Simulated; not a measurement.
# O6K4Si2Li2, r2SCAN: a self-consistent calculation at fixed positions

Program: an electronic-structure code (development build), plane waves with its own PAW datasets. The cell is a known structure type with other elements put in, then strained and with its atoms displaced. It was generated, and needn't be a real material.

## Input

Lengths are in Å, energies in eV and positions fractional. Keys for the starting density, mixing and convergence are left out.

```yaml
crystal:
  lattice:
    - [4.469768, 3.083552, 0.140887]
    - [4.486217, -3.10725, 0.165567]
    - [1.385018, 0.024802, -7.218975]
  atoms:
    - { symbol: O, position: [0.908868, 0.572529, 0.90863] }
    - { symbol: O, position: [0.419659, 0.103853, 0.084832] }
    - { symbol: K, position: [0.001197, 0.983517, 0.004041] }
    - { symbol: Si, position: [0.495566, 0.2183, 0.214694] }
    - { symbol: Si, position: [0.788329, 0.502765, 0.781905] }
    - { symbol: Li, position: [0.545892, 0.732713, 0.027606] }
    - { symbol: Li, position: [0.256728, 0.455405, 0.967373] }
    - { symbol: K, position: [0.489942, 0.154222, 0.676333] }
    - { symbol: K, position: [0.846556, 0.513837, 0.324392] }
    - { symbol: O, position: [0.50933, 0.628467, 0.790326] }
    - { symbol: O, position: [0.393514, 0.498484, 0.211883] }
    - { symbol: O, position: [0.667427, 0.058799, 0.329251] }
    - { symbol: O, position: [0.947055, 0.310894, 0.680429] }
    - { symbol: K, position: [0.173033, 0.835847, 0.503094] }
kpoints:
  mp_grid: { grid: [4, 4, 3], shift: [0.5, 0.5, 0.0] }
magnetization:
  spin_polarized: false
scf:
  occupations: { method: fermi_dirac }
  lower_state_search: "off"
hamiltonian:
  pseudopotentials: { kind: paw }
  xc: r2scan
basis:
  ecutwfc: 500
```

## Result

- Free energy: -11271.2861 eV per cell, -805.0919 eV per atom (its zero depends on the PAW datasets)
- Energy extrapolated to zero smearing: -11271.2551 eV per cell
- Valence electrons: 86
- k-points at the start of the run: 24
- Spin: not polarised

Electrons near each atom are the smooth valence density's integral over a sphere (radii in Å: O 0.95, K 1.40, Si 1.40, Li 1.40). The spheres may overlap, only waves up to 11 Å⁻¹ are summed, and the values aren't ionic charges.

| Atom | Electrons |
|---|---|
| O 1 | 6.10 |
| O 2 | 6.07 |
| K 3 | 7.94 |
| Si 4 | 10.47 |
| Si 5 | 10.63 |
| Li 6 | 3.67 |
| Li 7 | 3.67 |
| K 8 | 7.90 |
| K 9 | 7.89 |
| O 10 | 6.01 |
| O 11 | 6.00 |
| O 12 | 6.07 |
| O 13 | 6.08 |
| K 14 | 7.87 |

Long-wave Fourier components of the smooth valence density, as its integral over the cell times exp(-iG·r), in electrons:

| h k l | d, Å | Re | Im |
|---|---|---|---|
| 0 0 1 | 7.262 | 6.89 | 0.43 |
| 0 1 0 | 5.089 | -3.80 | -3.33 |
| 1 0 0 | 5.058 | -4.53 | 3.63 |
| 1 1 0 | 4.427 | -1.20 | -0.25 |
| 1 0 1 | 4.348 | -1.58 | 3.23 |
| 0 1 1 | 4.340 | -2.73 | -1.75 |
| 1 1 1 | 4.070 | 7.27 | 0.12 |
| 0 1 -1 | 4.015 | -2.22 | 4.69 |
| 1 0 -1 | 3.977 | -1.28 | -5.40 |
| 0 0 2 | 3.631 | -4.66 | 0.24 |
| 1 1 -1 | 3.544 | -14.3 | 0.93 |
| 1 -1 0 | 3.095 | -5.85 | -8.27 |
| 1 0 2 | 3.092 | 1.90 | -1.47 |
| 0 1 2 | 3.078 | 2.65 | 0.21 |

This state isn't known to be the ground state.
